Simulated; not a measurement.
# O6I2Li2, PBE: a self-consistent calculation at fixed positions

Program: an electronic-structure code (development build), plane waves with its own PAW datasets. The cell is a known structure type with other elements put in, at an estimated volume. It was generated, and needn't be a real material.

## Input

Lengths are in Å, energies in eV and positions fractional. Keys for the starting density, mixing and convergence are left out.

```yaml
crystal:
  lattice:
    - [5.987837, 0.0, 0.0]
    - [-2.993918, 5.185624, 0.0]
    - [0.0, -3.457079, 5.244013]
  atoms:
    - { symbol: O, position: [0.1243, 0.4999, 0.2499] }
    - { symbol: O, position: [0.75, 0.8743, 0.2499] }
    - { symbol: O, position: [0.3756, 0.1256, 0.2499] }
    - { symbol: O, position: [0.25, 0.1256, 0.7499] }
    - { symbol: O, position: [0.8756, 0.4999, 0.7499] }
    - { symbol: O, position: [0.6243, 0.8743, 0.7499] }
    - { symbol: I, position: [0.0, 0.0, 0.0] }
    - { symbol: I, position: [0.5, 0.0, 0.5] }
    - { symbol: Li, position: [0.25, 0.5, 0.75] }
    - { symbol: Li, position: [0.75, 0.5, 0.25] }
kpoints:
  mp_grid: { grid: [4, 4, 4], shift: [0.0, 0.0, 0.0] }
magnetization:
  spin_polarized: false
scf:
  occupations: { method: fermi_dirac, width: 0.0284 }
  lower_state_search: "off"
hamiltonian:
  pseudopotentials: { kind: paw }
  xc: pbe
basis:
  ecutwfc: 420
```

## Result

- Free energy: -18829.2601 eV per cell, -1882.9260 eV per atom (its zero depends on the PAW datasets)
- Energy extrapolated to zero smearing: -18829.2592 eV per cell
- Valence electrons: 76
- k-points at the start of the run: 13
- Spin: not polarised

Electrons near each atom are the smooth valence density's integral over a sphere (radii in Å: O 0.95, I 1.40, Li 1.40). The spheres may overlap, only waves up to 11 Å⁻¹ are summed, and the values aren't ionic charges.

| Atom | Electrons |
|---|---|
| O 1 | 5.46 |
| O 2 | 5.46 |
| O 3 | 5.46 |
| O 4 | 5.46 |
| O 5 | 5.46 |
| O 6 | 5.46 |
| I 7 | 14.62 |
| I 8 | 14.62 |
| Li 9 | 2.46 |
| Li 10 | 2.46 |

Long-wave Fourier components of the smooth valence density, as the integral over the cell of the density times exp(-iG·r), in electrons:

| h k l | d, Å | Re | Im |
|---|---|---|---|
| 1 -1 1 | 4.330 | 24.9 | 0.00 |
| 0 1 0 | 4.330 | 24.9 | 0.00 |
| 1 0 -1 | 4.330 | 24.9 | 0.00 |
| 0 1 -2 | 3.134 | 20.2 | 0.01 |
| 1 0 1 | 3.134 | 20.2 | -0.01 |
| 1 -1 -1 | 3.134 | 20.2 | 0.01 |
| 1 1 -1 | 2.994 | 10.6 | 0.00 |
| 1 -2 1 | 2.994 | 10.6 | 0.00 |
| 2 -1 0 | 2.994 | 10.6 | 0.00 |
| 0 0 2 | 2.622 | -9.88 | -0.03 |
| 1 1 0 | 2.600 | -19.3 | -0.01 |
| 1 -2 0 | 2.600 | 19.3 | -0.01 |
| 2 -1 1 | 2.600 | 19.3 | 0.01 |
| 1 1 -2 | 2.600 | 19.3 | -0.01 |

This state isn't known to be the ground state.
